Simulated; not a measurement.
# S16Ga4In4Cd4, r2SCAN: a self-consistent calculation at fixed positions

Program: an electronic-structure code (development build), plane waves with its own PAW datasets. The cell is a crystal's, with a point defect. It was generated, and needn't be a real material.

## Input

Lengths are in Å, energies in eV and positions fractional. Keys for the starting density, mixing and convergence are left out.

```yaml
crystal:
  lattice:
    - [7.925336, 0.00872, -0.014063]
    - [-3.955116, 7.15609, -0.000625]
    - [-0.022854, -0.014368, 13.174962]
  atoms:
    - { symbol: S, position: [0.006811, 0.004834, 0.341801] }
    - { symbol: S, position: [0.995347, 0.495011, 0.340868] }
    - { symbol: S, position: [0.503518, 0.004837, 0.344467] }
    - { symbol: S, position: [0.510846, 0.506846, 0.341767] }
    - { symbol: S, position: [0.164577, 0.334962, 0.097204] }
    - { symbol: S, position: [0.167482, 0.828268, 0.103753] }
    - { symbol: S, position: [0.670312, 0.338378, 0.098916] }
    - { symbol: S, position: [0.671846, 0.832941, 0.099348] }
    - { symbol: S, position: [0.165966, 0.34037, 0.291288] }
    - { symbol: Ga, position: [0.179613, 0.829845, 0.282754] }
    - { symbol: Ga, position: [0.683854, 0.343806, 0.28869] }
    - { symbol: Ga, position: [0.661206, 0.824166, 0.279406] }
    - { symbol: In, position: [0.168304, 0.335783, 0.813118] }
    - { symbol: In, position: [0.1563, 0.835398, 0.808482] }
    - { symbol: In, position: [0.661524, 0.325493, 0.808762] }
    - { symbol: In, position: [0.671078, 0.84485, 0.808247] }
    - { symbol: Cd, position: [0.000474, 0.002119, 0.536638] }
    - { symbol: Cd, position: [0.002845, 0.504804, 0.533651] }
    - { symbol: Cd, position: [0.505737, 0.990345, 0.537644] }
    - { symbol: Cd, position: [0.485199, 0.494793, 0.533068] }
    - { symbol: S, position: [0.331422, 0.169565, 0.930164] }
    - { symbol: S, position: [0.346638, 0.673033, 0.924307] }
    - { symbol: S, position: [0.84137, 0.17195, 0.924108] }
    - { symbol: S, position: [0.829318, 0.660177, 0.91954] }
    - { symbol: Ga, position: [0.169483, 0.332345, 0.607716] }
    - { symbol: S, position: [0.162563, 0.827067, 0.615091] }
    - { symbol: S, position: [0.664093, 0.33231, 0.613348] }
    - { symbol: S, position: [0.671624, 0.827465, 0.613076] }
kpoints:
  mp_grid: { grid: [3, 3, 2], shift: [0.0, 0.0, 0.5] }
magnetization:
  spin_polarized: false
scf:
  occupations: { method: fermi_dirac }
  lower_state_search: "off"
hamiltonian:
  pseudopotentials: { kind: paw }
  xc: r2scan
basis:
  ecutwfc: 500
```

## Result

- Free energy: -85174.9878 eV per cell, -3041.9639 eV per atom (its zero depends on the PAW datasets)
- Energy extrapolated to zero smearing: -85174.7334 eV per cell
- Valence electrons: 280
- k-points at the start of the run: 9
- Spin: not polarised

Electrons near each atom are the smooth valence density's integral over a sphere (radii in Å: S 1.32, Ga 1.40, In 1.40, Cd 1.40). The spheres may overlap, only waves up to 11 Å⁻¹ are summed, and the values aren't ionic charges.

| Atom | Electrons |
|---|---|
| S 1 | 5.25 |
| S 2 | 5.37 |
| S 3 | 5.33 |
| S 4 | 5.32 |
| S 5 | 4.81 |
| S 6 | 4.98 |
| S 7 | 4.93 |
| S 8 | 4.98 |
| S 9 | 5.04 |
| Ga 10 | 11.87 |
| Ga 11 | 11.92 |
| Ga 12 | 11.84 |
| In 13 | 11.31 |
| In 14 | 11.22 |
| In 15 | 11.21 |
| In 16 | 11.23 |
| Cd 17 | 18.81 |
| Cd 18 | 18.79 |
| Cd 19 | 18.70 |
| Cd 20 | 18.82 |
| S 21 | 5.02 |
| S 22 | 5.03 |
| S 23 | 5.06 |
| S 24 | 5.04 |
| Ga 25 | 12.15 |
| S 26 | 5.35 |
| S 27 | 5.31 |
| S 28 | 5.37 |

Long-wave Fourier components of the smooth valence density, as the integral over the cell of the density times exp(-iG·r), in electrons:

| h k l | d, Å | Re | Im |
|---|---|---|---|
| 0 0 1 | 13.175 | -63.1 | 18.0 |
| 0 1 0 | 7.160 | -1.42 | 0.97 |
| 1 0 0 | 6.941 | 0.74 | -0.64 |
| 1 -1 0 | 6.928 | -0.28 | 3.48 |
| 0 0 2 | 6.587 | 11.1 | 4.76 |
| 0 1 -1 | 6.297 | -7.62 | 4.99 |
| 0 1 1 | 6.286 | 13.6 | 0.52 |
| 1 0 -1 | 6.151 | -11.3 | -0.87 |
| 1 -1 -1 | 6.137 | 7.53 | -12.4 |
| 1 0 1 | 6.130 | 7.42 | 10.4 |
| 1 -1 1 | 6.127 | -10.9 | 1.78 |
| 0 1 -2 | 4.853 | 0.81 | -10.5 |
| 0 1 2 | 4.843 | -9.96 | -5.87 |
| 1 0 -2 | 4.788 | 12.1 | -4.55 |

This state isn't known to be the ground state.
